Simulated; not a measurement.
# Lu4S8Mg2, PBE: a self-consistent calculation at fixed positions

Program: an electronic-structure code (development build), plane waves with its own PAW datasets. The cell is strained, with displaced atoms. It was generated, and needn't be a real material.

## Input

Lengths are in Å, energies in eV and positions fractional. Keys for the starting density, mixing and convergence are left out.

```yaml
crystal:
  lattice:
    - [0.079624, 5.334372, 5.51496]
    - [5.31699, 0.008239, 5.586345]
    - [5.436304, 5.525072, -0.111076]
  atoms:
    - { symbol: Lu, position: [0.628447, 0.614242, 0.63102] }
    - { symbol: Lu, position: [0.128832, 0.624414, 0.617861] }
    - { symbol: Lu, position: [0.630041, 0.618772, 0.129018] }
    - { symbol: Lu, position: [0.625052, 0.129955, 0.621979] }
    - { symbol: S, position: [0.37606, 0.370473, 0.365465] }
    - { symbol: S, position: [0.370149, 0.876929, 0.870791] }
    - { symbol: S, position: [0.369758, 0.377839, 0.86798] }
    - { symbol: S, position: [0.878771, 0.378144, 0.872312] }
    - { symbol: S, position: [0.883036, 0.375497, 0.372957] }
    - { symbol: S, position: [0.869897, 0.88156, 0.870921] }
    - { symbol: S, position: [0.377589, 0.868231, 0.375179] }
    - { symbol: S, position: [0.867885, 0.878275, 0.378801] }
    - { symbol: Mg, position: [0.004201, 0.999813, 0.006446] }
    - { symbol: Mg, position: [0.246468, 0.241153, 0.257524] }
kpoints:
  mp_grid: { grid: [3, 3, 3], shift: [0.5, 0.0, 0.0] }
magnetization:
  spin_polarized: false
scf:
  occupations: { method: fermi_dirac }
  lower_state_search: "off"
hamiltonian:
  pseudopotentials: { kind: paw }
  xc: pbe
basis:
  ecutwfc: 420
```

## Result

- Free energy: -70018.9137 eV per cell, -5001.3510 eV per atom (its zero depends on the PAW datasets)
- Energy extrapolated to zero smearing: -70018.9136 eV per cell
- Valence electrons: 168
- k-points at the start of the run: 14
- Spin: not polarised

Electrons near each atom are the smooth valence density's integral over a sphere (radii in Å: Lu 1.40, S 1.32, Mg 1.40). The spheres may overlap, only waves up to 11 Å⁻¹ are summed, and the values aren't ionic charges.

| Atom | Electrons |
|---|---|
| Lu 1 | 22.82 |
| Lu 2 | 22.83 |
| Lu 3 | 22.80 |
| Lu 4 | 22.83 |
| S 5 | 5.44 |
| S 6 | 5.45 |
| S 7 | 5.44 |
| S 8 | 5.46 |
| S 9 | 5.49 |
| S 10 | 5.42 |
| S 11 | 5.46 |
| S 12 | 5.44 |
| Mg 13 | 9.24 |
| Mg 14 | 9.31 |

Long-wave Fourier components of the smooth valence density, as its integral over the cell times exp(-iG·r), in electrons:

| h k l | d, Å | Re | Im |
|---|---|---|---|
| 0 0 1 | 6.459 | -24.3 | 21.9 |
| 1 1 1 | 6.291 | -23.1 | -23.0 |
| 0 1 0 | 6.268 | -24.3 | 20.4 |
| 1 0 0 | 6.163 | -21.9 | 22.7 |
| 1 1 0 | 5.604 | 1.82 | -0.85 |
| 1 0 1 | 5.421 | 0.03 | -0.34 |
| 0 1 1 | 5.334 | 1.28 | -0.35 |
| 0 1 -1 | 3.962 | 15.4 | 1.73 |
| 1 0 -1 | 3.876 | 15.5 | 1.64 |
| 1 1 2 | 3.874 | 15.5 | 1.12 |
| 1 2 1 | 3.851 | 15.5 | 0.12 |
| 2 1 1 | 3.834 | 15.3 | -1.32 |
| 1 -1 0 | 3.734 | 15.1 | -2.78 |
| 1 1 -1 | 3.403 | 32.3 | -35.5 |

This state isn't known to be the ground state.
